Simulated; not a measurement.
# Ca4Li2, a composed functional: a self-consistent calculation at fixed positions

Program: an electronic-structure code (development build), plane waves with its own PAW datasets. The cell is a known structure type with other elements put in, at an estimated volume, with no exact symmetry. It was generated, and needn't be a real material.

## Input

Lengths are in Å, energies in eV and positions fractional. Keys for the starting density, mixing and convergence are left out.

```yaml
crystal:
  lattice:
    - [-0.04846645, 4.44245316, 0.01418148]
    - [4.40477205, -0.04846645, 0.03883355]
    - [2.11289807, 2.17316318, -7.47739985]
  atoms:
    - { symbol: Ca, position: [0.506901, 0.995869, 0.987824] }
    - { symbol: Ca, position: [0.002145, 0.523262, 0.019298] }
    - { symbol: Ca, position: [0.342249, 0.288704, 0.367126] }
    - { symbol: Ca, position: [0.624073, 0.552575, 0.689114] }
    - { symbol: Li, position: [0.161719, 0.163436, 0.733619] }
    - { symbol: Li, position: [0.864191, 0.809882, 0.265992] }
kpoints:
  mp_grid: { grid: [4, 4, 3], shift: [0.5, 0.5, 0.5] }
magnetization:
  spin_polarized: false
scf:
  occupations: { method: methfessel_paxton, width: 0.0379 }
  lower_state_search: "off"
hamiltonian:
  pseudopotentials: { kind: paw }
  xc: { exchange: { pbe: 0.86, slater: 0.14 }, correlation: pbesol }
basis:
  ecutwfc: 420
```

## Result

- Free energy: -7649.3325 eV per cell, -1274.8887 eV per atom (its zero depends on the PAW datasets)
- Energy extrapolated to zero smearing: -7649.3325 eV per cell
- Valence electrons: 46
- k-points at the start of the run: 24
- Spin: not polarised

Electrons near each atom are the smooth valence density's integral over a sphere (radii in Å: Ca 1.40, Li 1.40). The spheres may overlap, only waves up to 11 Å⁻¹ are summed, and the values aren't ionic charges.

| Atom | Electrons |
|---|---|
| Ca 1 | 8.68 |
| Ca 2 | 8.66 |
| Ca 3 | 8.45 |
| Ca 4 | 8.54 |
| Li 5 | 2.88 |
| Li 6 | 2.77 |

Long-wave Fourier components of the smooth valence density, as its integral over the cell times exp(-iG·r), in electrons:

| h k l | d, Å | Re | Im |
|---|---|---|---|
| 0 0 1 | 7.503 | 7.91 | 1.28 |
| 1 0 0 | 4.267 | -6.30 | -0.96 |
| 1 0 1 | 4.251 | -1.30 | -1.15 |
| 0 1 0 | 4.246 | -6.37 | -3.22 |
| 0 1 1 | 4.205 | 0.41 | 1.71 |
| 0 0 2 | 3.752 | 3.42 | 1.39 |
| 0 1 -1 | 3.334 | 5.59 | 6.90 |
| 1 0 -1 | 3.332 | 8.15 | 4.92 |
| 1 0 2 | 3.310 | 8.33 | -4.74 |
| 0 1 2 | 3.277 | 9.33 | 4.71 |
| 1 -1 0 | 3.162 | 2.76 | -5.34 |
| 1 1 1 | 3.093 | 1.78 | 5.48 |
| 1 -1 1 | 2.922 | -16.1 | 2.87 |
| 1 -1 -1 | 2.906 | -16.3 | 0.77 |

This state isn't known to be the ground state.
